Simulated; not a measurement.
# Zr3In, r2SCAN: a self-consistent calculation at fixed positions

Program: an electronic-structure code (development build), plane waves with its own PAW datasets. The cell is a known structure type with other elements put in, at an estimated volume. It was generated, and needn't be a real material.

## Input

Lengths are in Å, energies in eV and positions fractional. Keys for the starting density, mixing and convergence are left out.

```yaml
crystal:
  lattice:
    - [4.283594, 0.0, 0.0]
    - [0.0, 4.283594, 0.0]
    - [0.0, 0.0, 4.283594]
  atoms:
    - { symbol: Zr, position: [0.0, 0.5, 0.5] }
    - { symbol: Zr, position: [0.5, 0.0, 0.5] }
    - { symbol: Zr, position: [0.5, 0.5, 0.0] }
    - { symbol: In, position: [0.0, 0.0, 0.0] }
kpoints:
  mp_grid: { grid: [4, 4, 4], shift: [0.5, 0.5, 0.5] }
magnetization:
  spin_polarized: false
scf:
  occupations: { method: fermi_dirac }
  lower_state_search: "off"
hamiltonian:
  pseudopotentials: { kind: paw }
  xc: r2scan
basis:
  ecutwfc: 500
```

## Result

- Free energy: -18197.7387 eV per cell, -4549.4347 eV per atom (its zero depends on the PAW datasets)
- Energy extrapolated to zero smearing: -18197.7021 eV per cell
- Valence electrons: 49
- k-points at the start of the run: 4
- Spin: not polarised

Electrons near each atom are the smooth valence density's integral over a sphere (radii in Å: Zr 1.40, In 1.40). The spheres may overlap, only waves up to 11 Å⁻¹ are summed, and the values aren't ionic charges.

| Atom | Electrons |
|---|---|
| Zr 1 | 10.25 |
| Zr 2 | 10.25 |
| Zr 3 | 10.25 |
| In 4 | 11.88 |

Long-wave Fourier components of the smooth valence density, as its integral over the cell times exp(-iG·r), in electrons:

| h k l | d, Å | Re | Im |
|---|---|---|---|
| 0 0 1 | 4.284 | 1.44 | 0.00 |
| 0 1 0 | 4.284 | 1.44 | 0.00 |
| 1 0 0 | 4.284 | 1.44 | 0.00 |
| 0 1 1 | 3.029 | 1.73 | 0.00 |
| 0 1 -1 | 3.029 | 1.73 | 0.00 |
| 1 0 1 | 3.029 | 1.73 | 0.00 |
| 1 0 -1 | 3.029 | 1.73 | 0.00 |
| 1 1 0 | 3.029 | 1.73 | 0.00 |
| 1 -1 0 | 3.029 | 1.73 | 0.00 |
| 1 1 1 | 2.473 | 19.8 | 0.00 |
| 1 1 -1 | 2.473 | 19.8 | 0.00 |
| 1 -1 1 | 2.473 | 19.8 | 0.00 |
| 1 -1 -1 | 2.473 | 19.8 | 0.00 |
| 0 0 2 | 2.142 | 16.0 | 0.00 |

This state isn't known to be the ground state.
